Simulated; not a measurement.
# CeGe2Cr2C, a composed functional: a self-consistent calculation at fixed positions

Program: an electronic-structure code (development build), plane waves with its own PAW datasets. The cell is a known structure type with other elements put in, at an estimated volume. It was generated, and needn't be a real material.

## Input

Lengths are in Å, energies in eV and positions fractional. Keys for the starting density, mixing and convergence are left out.

```yaml
crystal:
  lattice:
    - [4.117243, 0.0, 0.0]
    - [0.0, 4.117243, 0.0]
    - [0.0, 0.0, 5.422985]
  atoms:
    - { symbol: Ce, position: [0.0, 0.0, 0.0] }
    - { symbol: Ge, position: [0.5, 0.5, 0.224] }
    - { symbol: Ge, position: [0.5, 0.5, 0.776] }
    - { symbol: Cr, position: [0.0, 0.5, 0.5] }
    - { symbol: Cr, position: [0.5, 0.0, 0.5] }
    - { symbol: C, position: [0.0, 0.0, 0.5] }
kpoints:
  mp_grid: { grid: [3, 3, 2], shift: [0, 0, 0] }
magnetization:
  spin_polarized: false
scf:
  occupations: { method: fermi_dirac }
hamiltonian:
  pseudopotentials: { kind: paw }
  xc:
    exchange: pbe
    correlation: pbe
    exx: { coeff: 0.266, omega: 0.211 }
basis:
  ecutwfc: 420
```

## Result

The hybrid ran on the mesh above. Its free energy and density were then corrected to a 5×5×4 mesh, by adding the change that a PBE run showed between the two meshes.

- Free energy: -22174.6315 eV per cell, -3695.7719 eV per atom (its zero depends on the PAW datasets)
- Valence electrons: 72
- k-points at the start of the run: 6
- Spin: not polarised

Electrons near each atom are the smooth valence density's integral over a sphere (radii in Å: Ce 1.40, Ge 1.40, Cr 1.40, C 1.06). The spheres may overlap, only waves up to 11 Å⁻¹ are summed, and the values aren't ionic charges.

| Atom | Electrons |
|---|---|
| Ce 1 | 9.27 |
| Ge 2 | 13.26 |
| Ge 3 | 13.26 |
| Cr 4 | 13.80 |
| Cr 5 | 13.80 |
| C 6 | 3.77 |

Long-wave Fourier components of the smooth valence density, as its integral over the cell times exp(-iG·r), in electrons:

| h k l | d, Å | Re | Im |
|---|---|---|---|
| 0 0 1 | 5.423 | -15.2 | 0.00 |
| 0 1 0 | 4.117 | -12.6 | 0.00 |
| 1 0 0 | 4.117 | -12.6 | 0.00 |
| 0 1 1 | 3.279 | -0.73 | 0.00 |
| 0 1 -1 | 3.279 | -0.73 | 0.00 |
| 1 0 1 | 3.279 | -0.73 | 0.00 |
| 1 0 -1 | 3.279 | -0.73 | 0.00 |
| 1 1 0 | 2.911 | 7.08 | 0.00 |
| 1 -1 0 | 2.911 | 7.08 | 0.00 |
| 0 0 2 | 2.712 | 5.67 | 0.00 |
| 1 1 1 | 2.565 | 20.7 | 0.00 |
| 1 1 -1 | 2.565 | 20.7 | 0.00 |
| 1 -1 1 | 2.565 | 20.7 | 0.00 |
| 1 -1 -1 | 2.565 | 20.7 | 0.00 |

This state isn't known to be the ground state.
